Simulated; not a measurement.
# PbTiO3, HSE06: a self-consistent calculation at fixed positions

Program: an electronic-structure code (development build), plane waves with its own PAW datasets. The cell is strained, with displaced atoms. It was generated, and needn't be a real material.

## Input

Lengths are in Å, energies in eV and positions fractional. Keys for the starting density, mixing and convergence are left out.

```yaml
crystal:
  lattice:
    - [3.89345, 0.008643, -0.042575]
    - [0.008643, 4.115429, 0.017441]
    - [-0.042575, 0.017441, 3.891415]
  atoms:
    - { symbol: Pb, position: [0.020053, 0.994274, 0.954232] }
    - { symbol: Ti, position: [0.488883, 0.491335, 0.476959] }
    - { symbol: O, position: [0.030642, 0.536061, 0.50283] }
    - { symbol: O, position: [0.47092, 0.014927, 0.479] }
    - { symbol: O, position: [0.519557, 0.46155, 0.973235] }
kpoints:
  mp_grid: { grid: [2, 2, 2], shift: [0, 0, 0] }
magnetization:
  spin_polarized: false
scf:
  occupations: { method: fermi_dirac }
hamiltonian:
  pseudopotentials: { kind: paw }
  xc: hse06
basis:
  ecutwfc: 420
```

## Result

The hybrid ran on the mesh above. Its free energy and density were then corrected to a 5×5×5 mesh, by adding the change that a PBE run showed between the two meshes.

- Free energy: -16114.5014 eV per cell, -3222.9003 eV per atom (its zero depends on the PAW datasets)
- Valence electrons: 44
- k-points at the start of the run: 8
- Spin: not polarised

Electrons near each atom are the smooth valence density's integral over a sphere (radii in Å: Pb 1.40, Ti 1.40, O 0.95). The spheres may overlap, only waves up to 11 Å⁻¹ are summed, and the values aren't ionic charges.

| Atom | Electrons |
|---|---|
| Pb 1 | 11.76 |
| Ti 2 | 11.89 |
| O 3 | 5.77 |
| O 4 | 5.70 |
| O 5 | 5.75 |

Long-wave Fourier components of the smooth valence density, as the integral over the cell of the density times exp(-iG·r), in electrons:

| h k l | d, Å | Re | Im |
|---|---|---|---|
| 0 1 0 | 4.115 | -4.05 | -0.72 |
| 1 0 0 | 3.893 | -4.35 | -3.06 |
| 0 0 1 | 3.891 | -4.61 | 1.67 |
| 0 1 1 | 2.840 | 9.17 | 0.60 |
| 1 1 0 | 2.834 | 9.71 | 2.18 |
| 1 -1 0 | 2.822 | 9.17 | -3.89 |
| 0 1 -1 | 2.815 | 9.13 | -2.56 |
| 1 0 -1 | 2.783 | 8.88 | -0.98 |
| 1 0 1 | 2.722 | 8.67 | 4.51 |
| 1 -1 -1 | 2.308 | 9.75 | -2.78 |
| 1 1 -1 | 2.302 | 10.1 | -3.67 |
| 1 1 1 | 2.280 | 10.1 | -0.17 |
| 1 -1 1 | 2.261 | 10.1 | 0.56 |
| 0 2 0 | 2.058 | 18.2 | 0.35 |

This state isn't known to be the ground state.
